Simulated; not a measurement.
# NaZn4As3Ga2Ba2Ge2H2, PBEsol: a self-consistent calculation at fixed positions

Program: an electronic-structure code (development build), plane waves with its own PAW datasets. The cell is a stack of two films. It was generated, and needn't be a real material.

## Input

Lengths are in Å, energies in eV and positions fractional. Keys for the starting density, mixing and convergence are left out.

```yaml
crystal:
  lattice:
    - [4.286905, 0.001201, -0.004892]
    - [2.142408, -3.661325, 0.065881]
    - [-0.025311, -0.408208, 22.441395]
  atoms:
    - { symbol: Na, position: [0.926613, 0.43537, 0.042273] }
    - { symbol: Zn, position: [0.275252, 0.750807, 0.408229] }
    - { symbol: Zn, position: [0.276191, 0.768562, 0.146059] }
    - { symbol: Zn, position: [0.607532, 0.103196, 0.231945] }
    - { symbol: Zn, position: [0.93697, 0.429332, 0.321277] }
    - { symbol: As, position: [0.612999, 0.087097, 0.124726] }
    - { symbol: As, position: [0.931637, 0.449431, 0.430305] }
    - { symbol: As, position: [0.274858, 0.772756, 0.276897] }
    - { symbol: Ga, position: [0.197033, 0.585158, 0.694409] }
    - { symbol: Ga, position: [0.215361, 0.568643, 0.94509] }
    - { symbol: Ba, position: [0.534402, 0.923744, 0.557894] }
    - { symbol: Ba, position: [0.53876, 0.923785, 0.80798] }
    - { symbol: Ge, position: [0.869977, 0.25506, 0.66861] }
    - { symbol: Ge, position: [0.864314, 0.240192, 0.919607] }
    - { symbol: H, position: [0.209763, 0.574688, 0.528034] }
    - { symbol: H, position: [0.214783, 0.577981, 0.777525] }
kpoints:
  mp_grid: { grid: [5, 5, 1], shift: [0.5, 0.5, 0.5] }
magnetization:
  spin_polarized: false
scf:
  occupations: { method: fermi_dirac, width: 0.0533 }
  lower_state_search: "off"
hamiltonian:
  pseudopotentials: { kind: paw }
  xc: pbesol
basis:
  ecutwfc: 420
```

## Result

- Free energy: -56792.8857 eV per cell, -3549.5554 eV per atom (its zero depends on the PAW datasets)
- Energy extrapolated to zero smearing: -56792.8772 eV per cell
- Valence electrons: 178
- k-points at the start of the run: 13
- Spin: not polarised

Electrons near each atom are the smooth valence density's integral over a sphere (radii in Å: Na 1.40, Zn 1.40, As 1.40, Ga 1.40, Ba 1.40, Ge 1.40, H 0.66). The spheres may overlap, only waves up to 11 Å⁻¹ are summed, and the values aren't ionic charges.

| Atom | Electrons |
|---|---|
| Na 1 | 8.30 |
| Zn 2 | 11.23 |
| Zn 3 | 11.24 |
| Zn 4 | 11.24 |
| Zn 5 | 11.21 |
| As 6 | 14.22 |
| As 7 | 14.15 |
| As 8 | 14.11 |
| Ga 9 | 12.14 |
| Ga 10 | 12.05 |
| Ba 11 | 7.34 |
| Ba 12 | 7.37 |
| Ge 13 | 12.99 |
| Ge 14 | 12.99 |
| H 15 | 0.62 |
| H 16 | 0.65 |

Long-wave Fourier components of the smooth valence density, as its integral over the cell times exp(-iG·r), in electrons:

| h k l | d, Å | Re | Im |
|---|---|---|---|
| 0 0 1 | 22.430 | 3.22 | -23.2 |
| 0 0 2 | 11.215 | -13.5 | 2.71 |
| 0 0 3 | 7.477 | 16.0 | 0.57 |
| 0 0 4 | 5.607 | -14.4 | 35.0 |
| 0 0 5 | 4.486 | -24.1 | -0.40 |
| 0 0 6 | 3.738 | -17.2 | 21.9 |
| 1 0 0 | 3.700 | 15.9 | -7.65 |
| 1 1 0 | 3.698 | 15.6 | -2.92 |
| 1 0 -1 | 3.663 | -1.94 | -6.65 |
| 0 1 0 | 3.660 | -16.5 | 0.69 |
| 1 1 1 | 3.659 | 3.68 | 17.6 |
| 1 1 -1 | 3.639 | 9.09 | 17.3 |
| 1 0 1 | 3.639 | -12.4 | 15.9 |
| 0 1 1 | 3.634 | 21.4 | -19.7 |

This state isn't known to be the ground state.
